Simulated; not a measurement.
# ThGa, r2SCAN: a self-consistent calculation at fixed positions

Program: an electronic-structure code (development build), plane waves with its own PAW datasets. The cell is a known structure type with other elements put in, at an estimated volume. It was generated, and needn't be a real material.

## Input

Lengths are in Å, energies in eV and positions fractional. Keys for the starting density, mixing and convergence are left out.

```yaml
crystal:
  lattice:
    - [0.0, 2.968253, 2.968253]
    - [2.968253, 0.0, 2.968253]
    - [2.968253, 2.968253, 0.0]
  atoms:
    - { symbol: Th, position: [0.0, 0.0, 0.0] }
    - { symbol: Ga, position: [0.5, 0.5, 0.5] }
kpoints:
  mp_grid: { grid: [5, 5, 5], shift: [0.0, 0.0, 0.0] }
magnetization:
  spin_polarized: false
scf:
  occupations: { method: fermi_dirac }
  lower_state_search: "off"
hamiltonian:
  pseudopotentials: { kind: paw }
  xc: r2scan
basis:
  ecutwfc: 500
```

## Result

- Free energy: -17035.3326 eV per cell, -8517.6663 eV per atom (its zero depends on the PAW datasets)
- Energy extrapolated to zero smearing: -17035.2915 eV per cell
- Valence electrons: 25
- k-points at the start of the run: 10
- Spin: not polarised

Electrons near each atom are the smooth valence density's integral over a sphere (radii in Å: Th 1.40, Ga 1.40). The spheres may overlap, only waves up to 11 Å⁻¹ are summed, and the values aren't ionic charges.

| Atom | Electrons |
|---|---|
| Th 1 | 8.50 |
| Ga 2 | 12.42 |

Long-wave Fourier components of the smooth valence density, as its integral over the cell times exp(-iG·r), in electrons:

| h k l | d, Å | Re | Im |
|---|---|---|---|
| 0 1 0 | 3.427 | -5.01 | 0.00 |
| 1 0 0 | 3.427 | -5.01 | 0.00 |
| 0 0 1 | 3.427 | -5.01 | 0.00 |
| 1 1 1 | 3.427 | -5.01 | 0.00 |
| 0 1 1 | 2.968 | 12.7 | 0.00 |
| 1 0 1 | 2.968 | 12.7 | 0.00 |
| 1 1 0 | 2.968 | 12.7 | 0.00 |
| 0 1 -1 | 2.099 | 8.46 | 0.00 |
| 1 0 -1 | 2.099 | 8.46 | 0.00 |
| 1 1 2 | 2.099 | 8.46 | 0.00 |
| 1 2 1 | 2.099 | 8.46 | 0.00 |
| 1 -1 0 | 2.099 | 8.46 | 0.00 |
| 2 1 1 | 2.099 | 8.46 | 0.00 |
| 0 2 1 | 1.790 | -5.79 | 0.00 |

This state isn't known to be the ground state.
